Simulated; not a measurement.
# V4F12K4, r2SCAN: a self-consistent calculation at fixed positions

Program: an electronic-structure code (development build), plane waves with its own PAW datasets. The cell is strained, with displaced atoms. It was generated, and needn't be a real material.

## Input

Lengths are in Å, energies in eV and positions fractional. Keys for the starting density, mixing and convergence are left out.

```yaml
crystal:
  lattice:
    - [3.902886, -0.011539, -3.990248]
    - [-0.095732, 8.167653, -0.072654]
    - [4.102432, -0.084193, 4.189793]
  atoms:
    - { symbol: V, position: [0.989484, 0.259366, 0.500971], spin: 2.0 }
    - { symbol: V, position: [0.983791, 0.75568, 0.504294], spin: -2.0 }
    - { symbol: V, position: [0.486971, 0.228428, 0.990705], spin: 2.0 }
    - { symbol: V, position: [0.500304, 0.733018, 0.007959], spin: -2.0 }
    - { symbol: F, position: [0.267753, 0.258758, 0.231586], spin: 0.0 }
    - { symbol: F, position: [0.247828, 0.7614, 0.268019], spin: 0.0 }
    - { symbol: F, position: [0.751027, 0.250229, 0.757961], spin: 0.0 }
    - { symbol: F, position: [0.745116, 0.744022, 0.746738], spin: 0.0 }
    - { symbol: F, position: [0.248529, 0.230978, 0.750488], spin: 0.0 }
    - { symbol: F, position: [0.254177, 0.740641, 0.736048], spin: 0.0 }
    - { symbol: F, position: [0.749041, 0.265037, 0.236524], spin: 0.0 }
    - { symbol: F, position: [0.734437, 0.744401, 0.242653], spin: 0.0 }
    - { symbol: F, position: [0.003973, 0.986977, 0.47898], spin: 0.0 }
    - { symbol: F, position: [0.00237, 0.500736, 0.506563], spin: 0.0 }
    - { symbol: F, position: [0.489082, 0.988131, 0.991981], spin: 0.0 }
    - { symbol: F, position: [0.499152, 0.513244, 0.003258], spin: 0.0 }
    - { symbol: K, position: [0.98693, 0.991561, 0.014471], spin: 0.0 }
    - { symbol: K, position: [0.003387, 0.499211, 0.022252], spin: 0.0 }
    - { symbol: K, position: [0.503406, 0.006892, 0.505435], spin: 0.0 }
    - { symbol: K, position: [0.512591, 0.500091, 0.475438], spin: 0.0 }
kpoints:
  mp_grid: { grid: [3, 3, 3], shift: [0.5, 0.5, 0.5] }
magnetization:
  spin_polarized: true
scf:
  occupations: { method: fermi_dirac }
hamiltonian:
  pseudopotentials: { kind: paw }
  xc: r2scan
basis:
  ecutwfc: 500
```

## Result

- Free energy: -27580.4662 eV per cell, -1379.0233 eV per atom (its zero depends on the PAW datasets)
- Energy extrapolated to zero smearing: -27580.4656 eV per cell
- Valence electrons: 172
- k-points at the start of the run: 14
- Spin: collinear
- Total spin moment of the cell: about 0.0 μB

Electrons near each atom are the smooth valence density's integral over a sphere (radii in Å: V 1.40, F 0.96, K 1.40). The spheres may overlap, only waves up to 11 Å⁻¹ are summed, and the values aren't ionic charges. The spin moments are the program's own, from other spheres that don't overlap.

| Atom | Electrons | Spin moment, μB |
|---|---|---|
| V 1 | 12.33 | 2.16 |
| V 2 | 12.74 | -2.08 |
| V 3 | 12.79 | 2.08 |
| V 4 | 13.02 | -1.96 |
| F 5 | 6.79 | 0.03 |
| F 6 | 6.77 | -0.03 |
| F 7 | 6.78 | 0.04 |
| F 8 | 6.79 | -0.04 |
| F 9 | 6.80 | 0.04 |
| F 10 | 6.78 | -0.03 |
| F 11 | 6.79 | 0.04 |
| F 12 | 6.83 | -0.05 |
| F 13 | 6.79 | -0.02 |
| F 14 | 6.79 | 0.01 |
| F 15 | 6.79 | 0.02 |
| F 16 | 6.83 | -0.04 |
| K 17 | 7.84 | 0.00 |
| K 18 | 7.84 | 0.00 |
| K 19 | 7.84 | 0.00 |
| K 20 | 7.85 | 0.00 |

Long-wave Fourier components of the smooth valence density, as its integral over the cell times exp(-iG·r), in electrons:

| h k l | d, Å | Re | Im |
|---|---|---|---|
| 0 1 0 | 8.165 | -0.60 | 1.92 |
| 0 0 1 | 5.861 | 0.58 | -2.43 |
| 1 0 0 | 5.580 | -1.70 | 1.36 |
| 0 1 -1 | 4.828 | -0.55 | -3.66 |
| 0 1 1 | 4.697 | 1.46 | 0.29 |
| 1 -1 0 | 4.617 | 0.59 | -1.70 |
| 1 1 0 | 4.597 | -1.58 | -2.05 |
| 1 0 -1 | 4.086 | -39.7 | -1.20 |
| 0 2 0 | 4.082 | -38.6 | -2.22 |
| 1 0 1 | 3.998 | -39.1 | -1.59 |
| 1 1 -1 | 3.679 | -0.83 | 1.58 |
| 1 -1 -1 | 3.629 | 1.64 | 4.34 |
| 1 -1 1 | 3.624 | 2.01 | -0.38 |
| 1 1 1 | 3.559 | -2.36 | -3.45 |

This state isn't known to be the ground state.
